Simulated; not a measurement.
# LuBi2O4Cl, revPBE: a self-consistent calculation at fixed positions

Program: an electronic-structure code (development build), plane waves with its own PAW datasets. The cell is a known structure type with other elements put in, at an estimated volume. It was generated, and needn't be a real material.

## Input

Lengths are in Å, energies in eV and positions fractional. Keys for the starting density, mixing and convergence are left out.

```yaml
crystal:
  lattice:
    - [3.839305, 0.0, 0.0]
    - [0.0, 3.839305, 0.0]
    - [0.0, 0.0, 9.116449]
  atoms:
    - { symbol: Lu, position: [0.0, 0.0, 0.0] }
    - { symbol: Bi, position: [0.5, 0.5, 0.7293] }
    - { symbol: Bi, position: [0.5, 0.5, 0.2707] }
    - { symbol: O, position: [0.5, 0.0, 0.854] }
    - { symbol: O, position: [0.0, 0.5, 0.854] }
    - { symbol: O, position: [0.5, 0.0, 0.146] }
    - { symbol: O, position: [0.0, 0.5, 0.146] }
    - { symbol: Cl, position: [0.0, 0.0, 0.5] }
kpoints:
  mp_grid: { grid: [5, 5, 2], shift: [0.5, 0.5, 0.0] }
magnetization:
  spin_polarized: false
scf:
  occupations: { method: gaussian, width: 0.0354 }
  lower_state_search: "off"
hamiltonian:
  pseudopotentials: { kind: paw }
  xc: revpbe
basis:
  ecutwfc: 420
```

## Result

- Free energy: -42919.2362 eV per cell, -5364.9045 eV per atom (its zero depends on the PAW datasets)
- Energy extrapolated to zero smearing: -42919.2362 eV per cell
- Valence electrons: 86
- k-points at the start of the run: 12
- Spin: not polarised

Electrons near each atom are the smooth valence density's integral over a sphere (radii in Å: Lu 1.40, Bi 1.40, O 0.95, Cl 1.28). The spheres may overlap, only waves up to 11 Å⁻¹ are summed, and the values aren't ionic charges.

| Atom | Electrons |
|---|---|
| Lu 1 | 22.97 |
| Bi 2 | 12.74 |
| Bi 3 | 12.74 |
| O 4 | 5.72 |
| O 5 | 5.72 |
| O 6 | 5.72 |
| O 7 | 5.72 |
| Cl 8 | 6.20 |

Long-wave Fourier components of the smooth valence density, as its integral over the cell times exp(-iG·r), in electrons:

| h k l | d, Å | Re | Im |
|---|---|---|---|
| 0 0 1 | 9.116 | 27.8 | 0.00 |
| 0 0 2 | 4.558 | -0.60 | 0.00 |
| 0 1 0 | 3.839 | 4.76 | 0.00 |
| 1 0 0 | 3.839 | 4.76 | 0.00 |
| 0 1 1 | 3.538 | 16.9 | 0.00 |
| 0 1 -1 | 3.538 | 16.9 | 0.00 |
| 1 0 1 | 3.538 | 16.9 | 0.00 |
| 1 0 -1 | 3.538 | 16.9 | 0.00 |
| 0 0 3 | 3.039 | 2.89 | 0.00 |
| 0 1 2 | 2.937 | 35.3 | 0.00 |
| 0 1 -2 | 2.937 | 35.3 | 0.00 |
| 1 0 2 | 2.937 | 35.3 | 0.00 |
| 1 0 -2 | 2.937 | 35.3 | 0.00 |
| 1 1 0 | 2.715 | 16.3 | 0.00 |

This state isn't known to be the ground state.
